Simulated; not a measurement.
# Cs, r2SCAN: a self-consistent calculation at fixed positions

Program: an electronic-structure code (development build), plane waves with its own PAW datasets. The system is an isolated atom, molecule or cluster in a periodic box.

## Input

Lengths are in Å, energies in eV and positions fractional. Keys for the starting density, mixing and convergence are left out.

```yaml
crystal:
  lattice:
    - [10.028586, 0.0, 0.0]
    - [0.0, 10.028586, 0.0]
    - [0.0, 0.0, 10.028586]
  atoms:
    - { symbol: Cs, position: [0.5, 0.5, 0.5], spin: 1.0 }
kpoints:
  mp_grid: { grid: [1, 1, 1], shift: [0.0, 0.0, 0.0] }
magnetization:
  spin_polarized: true
scf:
  occupations: { method: fermi_dirac, width: 0.0205 }
hamiltonian:
  pseudopotentials: { kind: paw }
  xc: r2scan
basis:
  ecutwfc: 500
```

## Result

- Free energy: -5685.4160 eV per cell, -5685.4160 eV per atom (its zero depends on the PAW datasets)
- Energy extrapolated to zero smearing: -5685.4160 eV per cell
- Valence electrons: 9
- k-points at the start of the run: 1
- Spin: collinear
- Total spin moment of the cell: about 1.0 μB

Electrons near each atom are the smooth valence density's integral over a sphere (radii in Å: Cs 1.40). The spheres may overlap, only waves up to 11 Å⁻¹ are summed, and the values aren't ionic charges. The spin moments are the program's own, from other spheres that don't overlap.

| Atom | Electrons | Spin moment, μB |
|---|---|---|
| Cs 1 | 6.65 | 0.82 |

Long-wave Fourier components of the smooth valence density, as its integral over the cell times exp(-iG·r), in electrons:

| h k l | d, Å | Re | Im |
|---|---|---|---|
| 0 0 1 | 10.029 | -7.77 | 0.00 |
| 0 1 0 | 10.029 | -7.77 | 0.00 |
| 1 0 0 | 10.029 | -7.77 | 0.00 |
| 0 1 1 | 7.091 | 6.92 | 0.00 |
| 0 1 -1 | 7.091 | 6.92 | 0.00 |
| 1 0 1 | 7.091 | 6.92 | 0.00 |
| 1 0 -1 | 7.091 | 6.92 | 0.00 |
| 1 1 0 | 7.091 | 6.92 | 0.00 |
| 1 -1 0 | 7.091 | 6.92 | 0.00 |
| 1 1 1 | 5.790 | -6.26 | 0.00 |
| 1 1 -1 | 5.790 | -6.26 | 0.00 |
| 1 -1 1 | 5.790 | -6.26 | 0.00 |
| 1 -1 -1 | 5.790 | -6.26 | 0.00 |
| 0 0 2 | 5.014 | 5.71 | 0.00 |

This state isn't known to be the ground state.
